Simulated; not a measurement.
# Ca2Ni2Ge2H2, PBE: a self-consistent calculation at fixed positions

Program: an electronic-structure code (development build), plane waves with its own PAW datasets. The cell is strained, with displaced atoms. It was generated, and needn't be a real material.

## Input

Lengths are in Å, energies in eV and positions fractional. Keys for the starting density, mixing and convergence are left out.

```yaml
crystal:
  lattice:
    - [3.919549, 0.019238, 0.014149]
    - [0.019238, 4.00222, 0.025137]
    - [0.027451, 0.04877, 7.733325]
  atoms:
    - { symbol: Ca, position: [0.19482, 0.189409, 0.109791] }
    - { symbol: Ca, position: [0.756778, 0.753319, 0.890201] }
    - { symbol: Ni, position: [0.721172, 0.286368, 0.524271] }
    - { symbol: Ni, position: [0.249392, 0.73359, 0.501371] }
    - { symbol: Ge, position: [0.261841, 0.224161, 0.673607] }
    - { symbol: Ge, position: [0.730291, 0.730557, 0.321988] }
    - { symbol: H, position: [0.745916, 0.203702, 0.977111] }
    - { symbol: H, position: [0.182697, 0.799884, 0.995669] }
kpoints:
  mp_grid: { grid: [5, 5, 3], shift: [0.0, 0.0, 0.5] }
magnetization:
  spin_polarized: false
scf:
  occupations: { method: fermi_dirac }
  lower_state_search: "off"
hamiltonian:
  pseudopotentials: { kind: paw }
  xc: pbe
basis:
  ecutwfc: 420
```

## Result

- Free energy: -23937.1142 eV per cell, -2992.1393 eV per atom (its zero depends on the PAW datasets)
- Energy extrapolated to zero smearing: -23937.0566 eV per cell
- Valence electrons: 86
- k-points at the start of the run: 38
- Spin: not polarised

Electrons near each atom are the smooth valence density's integral over a sphere (radii in Å: Ca 1.40, Ni 1.38, Ge 1.40, H 0.66). The spheres may overlap, only waves up to 11 Å⁻¹ are summed, and the values aren't ionic charges.

| Atom | Electrons |
|---|---|
| Ca 1 | 8.65 |
| Ca 2 | 8.68 |
| Ni 3 | 17.81 |
| Ni 4 | 17.71 |
| Ge 5 | 13.21 |
| Ge 6 | 13.01 |
| H 7 | 0.72 |
| H 8 | 0.75 |

Long-wave Fourier components of the smooth valence density, as its integral over the cell times exp(-iG·r), in electrons:

| h k l | d, Å | Re | Im |
|---|---|---|---|
| 0 0 1 | 7.733 | -30.2 | 2.76 |
| 0 1 0 | 4.002 | -1.29 | 0.89 |
| 1 0 0 | 3.919 | -1.89 | 0.20 |
| 0 0 2 | 3.866 | 20.6 | -4.85 |
| 0 1 1 | 3.572 | 20.1 | 0.90 |
| 0 1 -1 | 3.536 | -5.93 | -0.61 |
| 1 0 1 | 3.506 | 14.4 | -0.08 |
| 1 0 -1 | 3.486 | -2.94 | 2.17 |
| 1 1 0 | 2.814 | 0.16 | -5.19 |
| 0 1 2 | 2.798 | -31.7 | -2.42 |
| 1 -1 0 | 2.787 | 2.46 | -6.71 |
| 0 1 -2 | 2.763 | 24.4 | 3.44 |
| 1 0 2 | 2.762 | -21.6 | -2.24 |
| 1 0 -2 | 2.743 | 20.6 | 0.03 |

This state isn't known to be the ground state.
